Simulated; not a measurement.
# Al2Rb4O8, a composed functional: a self-consistent calculation at fixed positions

Program: an electronic-structure code (development build), plane waves with its own PAW datasets. The cell is a known structure type with other elements put in, then strained and with its atoms displaced. It was generated, and needn't be a real material.

## Input

Lengths are in Å, energies in eV and positions fractional. Keys for the starting density, mixing and convergence are left out.

```yaml
crystal:
  lattice:
    - [-0.055068, 6.317157, -0.066836]
    - [6.531595, -3.215033, -0.08425]
    - [3.572646, 0.045682, -7.293241]
  atoms:
    - { symbol: Al, position: [0.178705, 0.354754, 0.770142] }
    - { symbol: Al, position: [0.819441, 0.636465, 0.240441] }
    - { symbol: Rb, position: [0.512982, 0.031205, 0.737533] }
    - { symbol: Rb, position: [0.489011, 0.959055, 0.248224] }
    - { symbol: O, position: [0.326889, 0.661125, 0.626526] }
    - { symbol: O, position: [0.664405, 0.337047, 0.392019] }
    - { symbol: O, position: [0.074135, 0.152122, 0.663822] }
    - { symbol: O, position: [0.949972, 0.850222, 0.326895] }
    - { symbol: Rb, position: [0.834708, 0.668674, 0.72931] }
    - { symbol: Rb, position: [0.168968, 0.316615, 0.274612] }
    - { symbol: O, position: [0.37858, 0.296354, 0.923271] }
    - { symbol: O, position: [0.089193, 0.71463, 0.065898] }
    - { symbol: O, position: [0.600776, 0.731622, 0.048814] }
    - { symbol: O, position: [0.884008, 0.261304, 0.939433] }
kpoints:
  mp_grid: { grid: [4, 3, 3], shift: [0.0, 0.5, 0.5] }
magnetization:
  spin_polarized: false
scf:
  occupations: { method: fermi_dirac }
  lower_state_search: "off"
hamiltonian:
  pseudopotentials: { kind: paw }
  xc: { exchange: slater, correlation: pbe }
basis:
  ecutwfc: 420
```

## Result

- Free energy: -17883.6442 eV per cell, -1277.4032 eV per atom (its zero depends on the PAW datasets)
- Energy extrapolated to zero smearing: -17883.2097 eV per cell
- Valence electrons: 90
- k-points at the start of the run: 19
- Spin: not polarised

Electrons near each atom are the smooth valence density's integral over a sphere (radii in Å: Al 1.40, Rb 1.40, O 0.95). The spheres may overlap, only waves up to 11 Å⁻¹ are summed, and the values aren't ionic charges.

| Atom | Electrons |
|---|---|
| Al 1 | 3.40 |
| Al 2 | 3.23 |
| Rb 3 | 7.46 |
| Rb 4 | 7.44 |
| O 5 | 5.45 |
| O 6 | 5.48 |
| O 7 | 5.39 |
| O 8 | 5.42 |
| Rb 9 | 7.44 |
| Rb 10 | 7.44 |
| O 11 | 5.38 |
| O 12 | 5.34 |
| O 13 | 5.26 |
| O 14 | 5.33 |

Long-wave Fourier components of the smooth valence density, as its integral over the cell times exp(-iG·r), in electrons:

| h k l | d, Å | Re | Im |
|---|---|---|---|
| 0 0 1 | 7.226 | 4.83 | 1.11 |
| 0 1 1 | 6.065 | 1.29 | 0.17 |
| 0 1 0 | 5.788 | 1.96 | 0.03 |
| 1 -1 0 | 5.603 | 0.15 | 0.49 |
| 1 0 0 | 5.486 | -0.21 | -0.75 |
| 1 0 1 | 4.968 | -0.20 | -0.53 |
| 1 -1 -1 | 4.937 | 1.58 | 1.72 |
| 1 -1 1 | 4.050 | -2.67 | 2.43 |
| 0 1 2 | 3.990 | 7.88 | -1.94 |
| 1 0 -1 | 3.946 | -1.97 | 1.75 |
| 0 1 -1 | 3.758 | -5.06 | 2.01 |
| 0 0 2 | 3.613 | -12.0 | 0.07 |
| 1 -2 -1 | 3.591 | -4.16 | 0.69 |
| 1 1 1 | 3.540 | -2.66 | 0.24 |

This state isn't known to be the ground state.
